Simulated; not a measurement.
# HgYb, a composed functional: a self-consistent calculation at fixed positions

Program: an electronic-structure code (development build), plane waves with its own PAW datasets. The cell is strained, with displaced atoms. It was generated, and needn't be a real material.

## Input

Lengths are in Å, energies in eV and positions fractional. Keys for the starting density, mixing and convergence are left out.

```yaml
crystal:
  lattice:
    - [3.798751, -0.008097, 0.013871]
    - [-0.008097, 3.749099, 0.001271]
    - [0.013871, 0.001271, 3.729485]
  atoms:
    - { symbol: Hg, position: [0.972449, 0.023675, 0.986248] }
    - { symbol: Yb, position: [0.465871, 0.473311, 0.484742], spin: 1.0 }
kpoints:
  mp_grid: { grid: [3, 3, 3], shift: [0, 0, 0] }
magnetization:
  spin_polarized: true
scf:
  occupations: { method: fermi_dirac }
hamiltonian:
  pseudopotentials: { kind: paw }
  xc:
    exchange: pbe
    correlation: pbe
    exx: [{ coeff: 0.254, omega: 1.089 }, { coeff: 0.136 }]
basis:
  ecutwfc: 420
```

## Result

The hybrid ran on the mesh above. Its free energy and density were then corrected to a 5×5×5 mesh, by adding the change that a PBE run showed between the two meshes.

- Free energy: -27608.4384 eV per cell, -13804.2192 eV per atom (its zero depends on the PAW datasets)
- Valence electrons: 44
- k-points at the start of the run: 14
- Spin: collinear
- Total spin moment of the cell: about 0.7 μB

Electrons near each atom are the smooth valence density's integral over a sphere (radii in Å: Hg 1.40, Yb 1.40). The spheres may overlap, only waves up to 11 Å⁻¹ are summed, and the values aren't ionic charges. The spin moments are the program's own, from other spheres that don't overlap.

| Atom | Electrons | Spin moment, μB |
|---|---|---|
| Hg 1 | 18.65 | 0.13 |
| Yb 2 | 22.09 | 0.13 |

Long-wave Fourier components of the smooth valence density, as the integral over the cell of the density times exp(-iG·r), in electrons:

| h k l | d, Å | Re | Im |
|---|---|---|---|
| 1 0 0 | 3.799 | -3.60 | -1.41 |
| 0 1 0 | 3.749 | -3.71 | -5.27 |
| 0 0 1 | 3.729 | -3.79 | -0.50 |
| 1 -1 0 | 2.674 | 26.0 | 4.27 |
| 1 0 1 | 2.671 | 25.5 | 7.57 |
| 1 1 0 | 2.663 | 25.4 | 5.99 |
| 1 0 -1 | 2.651 | 26.3 | 2.77 |
| 0 1 1 | 2.645 | 25.8 | 3.28 |
| 0 1 -1 | 2.643 | 26.0 | -1.49 |
| 1 -1 1 | 2.178 | -4.99 | 1.61 |
| 1 1 1 | 2.173 | -2.98 | -5.07 |
| 1 -1 -1 | 2.168 | -4.63 | 2.67 |
| 1 1 -1 | 2.161 | -3.88 | -4.23 |
| 2 0 0 | 1.899 | 17.0 | 7.13 |

This state isn't known to be the ground state. The atoms' spin moments are those before the correction to the finer mesh.
